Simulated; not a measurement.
# Ti9Ag3, a composed functional: a self-consistent calculation at fixed positions

Program: an electronic-structure code (development build), plane waves with its own PAW datasets. The cell is a slab in vacuum. It was generated, and needn't be a real material.

## Input

Lengths are in Å, energies in eV and positions fractional. Keys for the starting density, mixing and convergence are left out.

```yaml
crystal:
  lattice:
    - [5.971347, 0.0, 0.0]
    - [0.090209, 3.993889, 0.0]
    - [0.0, 0.0, 24.42581458]
  atoms:
    - { symbol: Ti, position: [0.622327, 0.50105, 0.34799249] }
    - { symbol: Ti, position: [0.111245, 0.475815, 0.4684014] }
    - { symbol: Ti, position: [0.604917, 0.459048, 0.59484079] }
    - { symbol: Ti, position: [0.119467, 0.477995, 0.34906471] }
    - { symbol: Ti, position: [0.615603, 0.495817, 0.47043372] }
    - { symbol: Ti, position: [0.096819, 0.476895, 0.59358595] }
    - { symbol: Ag, position: [0.373716, 0.004365, 0.41195643] }
    - { symbol: Ag, position: [0.847067, 0.971281, 0.53090035] }
    - { symbol: Ag, position: [0.346732, 0.946183, 0.65200751] }
    - { symbol: Ti, position: [0.871611, 0.98297, 0.41084997] }
    - { symbol: Ti, position: [0.355851, 0.968362, 0.53127969] }
    - { symbol: Ti, position: [0.859221, 0.953746, 0.65142004] }
kpoints:
  mp_grid: { grid: [3, 5, 1], shift: [0.5, 0.5, 0.0] }
magnetization:
  spin_polarized: false
scf:
  occupations: { method: fermi_dirac }
  lower_state_search: "off"
hamiltonian:
  pseudopotentials: { kind: paw }
  xc:
    exchange: { pbe: { weight: 1.0, kappa: 1.122, mu: 0.1862 } }
    correlation: lda
efield:
  axis: 3
  dipole_correction: true
basis:
  ecutwfc: 420
```

## Result

- Free energy: -45489.6321 eV per cell, -3790.8027 eV per atom (its zero depends on the PAW datasets)
- Energy extrapolated to zero smearing: -45489.2422 eV per cell
- Valence electrons: 165
- k-points at the start of the run: 8
- Spin: not polarised

Electrons near each atom are the smooth valence density's integral over a sphere (radii in Å: Ti 1.40, Ag 1.40). The spheres may overlap, only waves up to 11 Å⁻¹ are summed, and the values aren't ionic charges.

| Atom | Electrons |
|---|---|
| Ti 1 | 10.64 |
| Ti 2 | 10.87 |
| Ti 3 | 10.82 |
| Ti 4 | 10.66 |
| Ti 5 | 10.86 |
| Ti 6 | 10.83 |
| Ag 7 | 18.29 |
| Ag 8 | 18.31 |
| Ag 9 | 18.12 |
| Ti 10 | 10.87 |
| Ti 11 | 10.85 |
| Ti 12 | 10.70 |

Long-wave Fourier components of the smooth valence density, as its integral over the cell times exp(-iG·r), in electrons:

| h k l | d, Å | Re | Im |
|---|---|---|---|
| 0 0 1 | 24.426 | -131 | 4.18 |
| 0 0 2 | 12.213 | 53.9 | -3.72 |
| 0 0 3 | 8.142 | 13.6 | -1.52 |
| 0 0 4 | 6.106 | -35.2 | 6.75 |
| 1 0 0 | 5.970 | -3.90 | -4.02 |
| 1 0 1 | 5.799 | 3.28 | 1.35 |
| 1 0 -1 | 5.799 | 0.63 | 0.78 |
| 1 0 2 | 5.363 | 3.41 | 3.18 |
| 1 0 -2 | 5.363 | 1.37 | 7.64 |
| 0 0 5 | 4.885 | 15.7 | -6.49 |
| 1 0 3 | 4.814 | -12.6 | -4.86 |
| 1 0 -3 | 4.814 | 0.75 | -15.8 |
| 1 0 4 | 4.269 | 18.0 | 2.57 |
| 1 0 -4 | 4.269 | -4.92 | 18.1 |

This state isn't known to be the ground state.
